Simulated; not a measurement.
# BiTi, r2SCAN: a self-consistent calculation at fixed positions

Program: an electronic-structure code (development build), plane waves with its own PAW datasets. The system is an isolated atom, molecule or cluster in a periodic box.

## Input

Lengths are in Å, energies in eV and positions fractional. Keys for the starting density, mixing and convergence are left out.

```yaml
crystal:
  lattice:
    - [12.152251, 0.0, 0.0]
    - [0.0, 11.261511, 0.0]
    - [0.0, 0.0, 12.372971]
  atoms:
    - { symbol: Bi, position: [0.191144, 0.613785, 0.33077] }
    - { symbol: Ti, position: [0.991164, 0.563242, 0.150517] }
kpoints:
  mp_grid: { grid: [1, 1, 1], shift: [0.0, 0.0, 0.0] }
magnetization:
  spin_polarized: false
scf:
  occupations: { method: cold, width: 0.0174 }
  lower_state_search: "off"
hamiltonian:
  pseudopotentials: { kind: paw }
  xc: r2scan
basis:
  ecutwfc: 500
```

## Result

- Free energy: -14907.1100 eV per cell, -7453.5550 eV per atom (its zero depends on the PAW datasets)
- Energy extrapolated to zero smearing: -14907.1081 eV per cell
- Valence electrons: 27
- k-points at the start of the run: 1
- Spin: not polarised

Electrons near each atom are the smooth valence density's integral over a sphere (radii in Å: Bi 1.40, Ti 1.40). The spheres may overlap, only waves up to 11 Å⁻¹ are summed, and the values aren't ionic charges.

| Atom | Electrons |
|---|---|
| Bi 1 | 12.67 |
| Ti 2 | 10.35 |

Long-wave Fourier components of the smooth valence density, as its integral over the cell times exp(-iG·r), in electrons:

| h k l | d, Å | Re | Im |
|---|---|---|---|
| 0 0 1 | 12.373 | -0.49 | -21.9 |
| 1 0 0 | 12.152 | 16.6 | -13.0 |
| 0 1 0 | 11.261 | -21.2 | 13.8 |
| 1 0 1 | 8.670 | -7.12 | -6.80 |
| 1 0 -1 | 8.670 | 14.7 | 19.8 |
| 0 1 1 | 8.328 | 10.6 | 15.4 |
| 0 1 -1 | 8.328 | -12.0 | -19.0 |
| 1 1 0 | 8.260 | -5.50 | 16.6 |
| 1 -1 0 | 8.260 | -22.0 | 1.68 |
| 1 1 1 | 6.870 | 6.06 | 0.23 |
| 1 1 -1 | 6.870 | -21.3 | -7.97 |
| 1 -1 1 | 6.870 | 1.80 | 12.3 |
| 1 -1 -1 | 6.870 | -1.52 | -23.5 |
| 0 0 2 | 6.186 | -10.1 | 1.09 |

This state isn't known to be the ground state.
